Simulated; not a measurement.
# Cs4O7Na2As2, PBE: a self-consistent calculation at fixed positions

Program: an electronic-structure code (development build), plane waves with its own PAW datasets. The cell is a crystal's, with a point defect. It was generated, and needn't be a real material.

## Input

Lengths are in Å, energies in eV and positions fractional. Keys for the starting density, mixing and convergence are left out.

```yaml
crystal:
  lattice:
    - [8.289636, -0.002388, -0.009625]
    - [-0.001777, 6.167492, 0.011846]
    - [-0.21665, 0.011705, 6.074964]
  atoms:
    - { symbol: Cs, position: [0.486412, 0.773583, 0.292669] }
    - { symbol: Cs, position: [0.503626, 0.271128, 0.694165] }
    - { symbol: O, position: [0.173089, 0.762244, 0.026054] }
    - { symbol: O, position: [0.818546, 0.242935, 0.982263] }
    - { symbol: Cs, position: [0.193062, 0.245136, 0.157644] }
    - { symbol: Cs, position: [0.797089, 0.736954, 0.837976] }
    - { symbol: Na, position: [0.016146, 0.758211, 0.35153] }
    - { symbol: Na, position: [0.989185, 0.262697, 0.648524] }
    - { symbol: O, position: [0.156011, 0.535327, 0.629786] }
    - { symbol: O, position: [0.808624, 0.038395, 0.346505] }
    - { symbol: O, position: [0.842635, 0.49001, 0.350954] }
    - { symbol: O, position: [0.185986, 0.975733, 0.65232] }
    - { symbol: O, position: [0.439737, 0.772422, 0.792333] }
    - { symbol: As, position: [0.245937, 0.764679, 0.79305] }
    - { symbol: As, position: [0.757133, 0.262048, 0.218991] }
kpoints:
  mp_grid: { grid: [2, 3, 3], shift: [0.0, 0.5, 0.0] }
magnetization:
  spin_polarized: false
scf:
  occupations: { method: fermi_dirac }
  lower_state_search: "off"
hamiltonian:
  pseudopotentials: { kind: paw }
  xc: pbe
basis:
  ecutwfc: 420
```

## Result

- Free energy: -39344.1737 eV per cell, -2622.9449 eV per atom (its zero depends on the PAW datasets)
- Energy extrapolated to zero smearing: -39344.1737 eV per cell
- Valence electrons: 126
- k-points at the start of the run: 10
- Spin: not polarised

Electrons near each atom are the smooth valence density's integral over a sphere (radii in Å: Cs 1.40, O 0.95, Na 1.40, As 1.40). The spheres may overlap, only waves up to 11 Å⁻¹ are summed, and the values aren't ionic charges.

| Atom | Electrons |
|---|---|
| Cs 1 | 6.71 |
| Cs 2 | 6.71 |
| O 3 | 5.93 |
| O 4 | 5.94 |
| Cs 5 | 6.70 |
| Cs 6 | 6.70 |
| Na 7 | 8.39 |
| Na 8 | 8.36 |
| O 9 | 5.63 |
| O 10 | 5.82 |
| O 11 | 5.70 |
| O 12 | 5.84 |
| O 13 | 5.86 |
| As 14 | 17.60 |
| As 15 | 16.85 |

Long-wave Fourier components of the smooth valence density, as its integral over the cell times exp(-iG·r), in electrons:

| h k l | d, Å | Re | Im |
|---|---|---|---|
| 1 0 0 | 8.284 | 18.3 | -2.34 |
| 0 1 0 | 6.168 | 1.06 | 5.90 |
| 0 0 1 | 6.075 | -1.68 | 4.30 |
| 1 0 -1 | 4.987 | -36.1 | 4.81 |
| 1 -1 0 | 4.948 | -34.0 | 1.46 |
| 1 1 0 | 4.946 | 28.4 | -8.40 |
| 1 0 1 | 4.815 | 23.1 | -6.01 |
| 0 1 1 | 4.336 | -14.6 | 2.63 |
| 0 1 -1 | 4.320 | 18.1 | 1.47 |
| 2 0 0 | 4.142 | -20.9 | 2.91 |
| 1 -1 -1 | 3.884 | -3.41 | 1.36 |
| 1 1 -1 | 3.871 | 3.38 | -3.75 |
| 1 1 1 | 3.800 | 15.2 | -2.18 |
| 1 -1 1 | 3.790 | -8.82 | 0.00 |

This state isn't known to be the ground state.
